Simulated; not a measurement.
# Sr4O8Pb2, a composed functional: a self-consistent calculation at fixed positions

Program: an electronic-structure code (development build), plane waves with its own PAW datasets. The cell is a slab in vacuum. It was generated, and needn't be a real material.

## Input

Lengths are in Å, energies in eV and positions fractional. Keys for the starting density, mixing and convergence are left out.

```yaml
crystal:
  lattice:
    - [10.059617, 0.0, 0.0]
    - [-0.009445, -6.156801, 0.0]
    - [0.0, 0.0, 18.95957158]
  atoms:
    - { symbol: Sr, position: [0.302164, 0.094842, 0.54511172] }
    - { symbol: Sr, position: [0.672938, 0.941589, 0.53266281] }
    - { symbol: Sr, position: [0.182606, 0.573252, 0.54213293] }
    - { symbol: Sr, position: [0.83869, 0.452363, 0.55167763] }
    - { symbol: O, position: [0.315027, 0.359151, 0.45119223] }
    - { symbol: O, position: [0.681164, 0.657051, 0.44965465] }
    - { symbol: O, position: [0.186006, 0.845516, 0.45970294] }
    - { symbol: O, position: [0.802632, 0.1794, 0.46097155] }
    - { symbol: O, position: [0.061807, 0.229685, 0.54626051] }
    - { symbol: O, position: [0.948288, 0.79952, 0.53964265] }
    - { symbol: O, position: [0.466384, 0.743722, 0.54282505] }
    - { symbol: O, position: [0.531203, 0.273968, 0.54576362] }
    - { symbol: Pb, position: [0.992827, 0.975236, 0.46483853] }
    - { symbol: Pb, position: [0.483211, 0.473879, 0.44832237] }
kpoints:
  mp_grid: { grid: [2, 3, 1], shift: [0.0, 0.5, 0.0] }
magnetization:
  spin_polarized: false
scf:
  occupations: { method: fermi_dirac }
  lower_state_search: "off"
hamiltonian:
  pseudopotentials: { kind: paw }
  xc: { exchange: b88, correlation: lyp }
efield:
  axis: 3
  dipole_correction: true
basis:
  ecutwfc: 420
```

## Result

- Free energy: -42650.4420 eV per cell, -3046.4601 eV per atom (its zero depends on the PAW datasets)
- Energy extrapolated to zero smearing: -42650.3910 eV per cell
- Valence electrons: 116
- k-points at the start of the run: 4
- Spin: not polarised

Electrons near each atom are the smooth valence density's integral over a sphere (radii in Å: Sr 1.40, O 0.95, Pb 1.40). The spheres may overlap, only waves up to 11 Å⁻¹ are summed, and the values aren't ionic charges.

| Atom | Electrons |
|---|---|
| Sr 1 | 8.11 |
| Sr 2 | 8.18 |
| Sr 3 | 8.15 |
| Sr 4 | 8.06 |
| O 5 | 5.72 |
| O 6 | 5.45 |
| O 7 | 5.59 |
| O 8 | 5.50 |
| O 9 | 5.59 |
| O 10 | 5.78 |
| O 11 | 5.50 |
| O 12 | 5.54 |
| Pb 13 | 12.41 |
| Pb 14 | 12.25 |

Long-wave Fourier components of the smooth valence density, as the integral over the cell of the density times exp(-iG·r), in electrons:

| h k l | d, Å | Re | Im |
|---|---|---|---|
| 0 0 1 | 18.960 | -110 | 2.61 |
| 1 0 0 | 10.060 | 0.22 | -2.22 |
| 0 0 2 | 9.480 | 93.2 | -4.72 |
| 1 0 1 | 8.886 | -0.11 | 4.14 |
| 1 0 -1 | 8.886 | -0.96 | -0.06 |
| 1 0 2 | 6.899 | 0.61 | -5.17 |
| 1 0 -2 | 6.899 | 2.15 | 2.06 |
| 0 0 3 | 6.320 | -69.0 | 6.05 |
| 0 1 0 | 6.157 | -0.23 | -0.84 |
| 0 1 1 | 5.856 | 0.35 | 1.83 |
| 0 1 -1 | 5.856 | -1.15 | -0.66 |
| 1 0 3 | 5.351 | -1.53 | 5.02 |
| 1 0 -3 | 5.351 | -3.51 | -3.31 |
| 1 -1 0 | 5.255 | 20.5 | -1.40 |

This state isn't known to be the ground state.
